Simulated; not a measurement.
# Ir3ScB, PBE: a self-consistent calculation at fixed positions

Program: an electronic-structure code (development build), plane waves with its own PAW datasets. The cell is strained, with displaced atoms. It was generated, and needn't be a real material.

## Input

Lengths are in Å, energies in eV and positions fractional. Keys for the starting density, mixing and convergence are left out.

```yaml
crystal:
  lattice:
    - [4.010761, -0.006389, -0.02288]
    - [-0.006389, 4.071495, -0.039501]
    - [-0.02288, -0.039501, 4.084054]
  atoms:
    - { symbol: Ir, position: [0.964022, 0.475239, 0.509116] }
    - { symbol: Ir, position: [0.500541, 0.008471, 0.494957] }
    - { symbol: Ir, position: [0.505439, 0.474482, 0.016263] }
    - { symbol: Sc, position: [0.001966, 0.980905, 0.97796] }
    - { symbol: B, position: [0.502542, 0.47765, 0.510168] }
kpoints:
  mp_grid: { grid: [5, 5, 5], shift: [0.5, 0.5, 0.0] }
magnetization:
  spin_polarized: false
scf:
  occupations: { method: fermi_dirac }
  lower_state_search: "off"
hamiltonian:
  pseudopotentials: { kind: paw }
  xc: pbe
basis:
  ecutwfc: 420
```

## Result

- Free energy: -38099.8540 eV per cell, -7619.9708 eV per atom (its zero depends on the PAW datasets)
- Energy extrapolated to zero smearing: -38099.8206 eV per cell
- Valence electrons: 65
- k-points at the start of the run: 63
- Spin: not polarised

Electrons near each atom are the smooth valence density's integral over a sphere (radii in Å: Ir 1.40, Sc 1.40, B 1.15). The spheres may overlap, only waves up to 11 Å⁻¹ are summed, and the values aren't ionic charges.

| Atom | Electrons |
|---|---|
| Ir 1 | 16.49 |
| Ir 2 | 16.41 |
| Ir 3 | 16.37 |
| Sc 4 | 9.78 |
| B 5 | 4.38 |

Long-wave Fourier components of the smooth valence density, as its integral over the cell times exp(-iG·r), in electrons:

| h k l | d, Å | Re | Im |
|---|---|---|---|
| 0 0 1 | 4.083 | -6.74 | 0.26 |
| 0 1 0 | 4.071 | -6.35 | -3.98 |
| 1 0 0 | 4.011 | -6.85 | 3.23 |
| 0 1 -1 | 2.911 | -2.08 | 0.52 |
| 1 0 -1 | 2.878 | -1.84 | -4.56 |
| 1 -1 0 | 2.862 | -2.37 | -4.04 |
| 0 1 1 | 2.855 | -2.39 | 2.26 |
| 1 1 0 | 2.852 | -1.57 | -1.00 |
| 1 0 1 | 2.845 | -1.99 | 0.60 |
| 1 1 -1 | 2.362 | 25.4 | 3.88 |
| 1 -1 1 | 2.350 | 25.9 | -1.15 |
| 1 -1 -1 | 2.337 | 25.7 | -0.74 |
| 1 1 1 | 2.315 | 25.1 | 3.42 |
| 0 0 2 | 2.042 | 22.1 | -0.46 |

This state isn't known to be the ground state.
